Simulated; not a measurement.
# Co2, r2SCAN: a self-consistent calculation at fixed positions

Program: an electronic-structure code (development build), plane waves with its own PAW datasets. The cell is strained, with displaced atoms. It was generated, and needn't be a real material.

## Input

Lengths are in Å, energies in eV and positions fractional. Keys for the starting density, mixing and convergence are left out.

```yaml
crystal:
  lattice:
    - [-1.854279, 3.690169, 1.894762]
    - [1.909434, 0.046204, 1.857508]
    - [1.940221, 1.880347, 0.015417]
  atoms:
    - { symbol: Co, position: [0.039112, 0.998444, 0.047929] }
    - { symbol: Co, position: [0.556514, 0.441798, 0.975076] }
kpoints:
  mp_grid: { grid: [4, 8, 8], shift: [0.0, 0.0, 0.0] }
magnetization:
  spin_polarized: false
scf:
  occupations: { method: fermi_dirac, width: 0.086 }
  lower_state_search: "off"
hamiltonian:
  pseudopotentials: { kind: paw }
  xc: r2scan
basis:
  ecutwfc: 500
```

## Result

- Free energy: -10261.0223 eV per cell, -5130.5112 eV per atom (its zero depends on the PAW datasets)
- Energy extrapolated to zero smearing: -10260.9448 eV per cell
- Valence electrons: 34
- k-points at the start of the run: 132
- Spin: not polarised

Electrons near each atom are the smooth valence density's integral over a sphere (radii in Å: Co 1.39). The spheres may overlap, only waves up to 11 Å⁻¹ are summed, and the values aren't ionic charges.

| Atom | Electrons |
|---|---|
| Co 1 | 16.51 |
| Co 2 | 16.51 |

Long-wave Fourier components of the smooth valence density, as its integral over the cell times exp(-iG·r), in electrons:

| h k l | d, Å | Re | Im |
|---|---|---|---|
| 1 0 0 | 4.310 | 0.47 | 1.52 |
| 0 1 1 | 2.314 | 0.98 | -8.43 |
| 1 0 1 | 2.247 | -1.32 | -3.38 |
| 0 1 0 | 2.228 | 0.69 | -3.62 |
| 1 1 1 | 2.197 | 19.0 | -3.55 |
| 0 0 1 | 2.173 | 19.8 | -1.43 |
| 2 0 0 | 2.155 | 16.6 | -11.4 |
| 1 -1 0 | 2.126 | 17.2 | -9.14 |
| 1 -1 -1 | 1.910 | 15.0 | -6.63 |
| 1 1 0 | 1.859 | 17.6 | -2.00 |
| 2 0 1 | 1.850 | 13.8 | -11.0 |
| 1 0 -1 | 1.732 | 1.05 | 4.54 |
| 2 1 1 | 1.727 | -2.26 | -4.27 |
| 2 -1 0 | 1.694 | 3.27 | 3.25 |

This state isn't known to be the ground state.
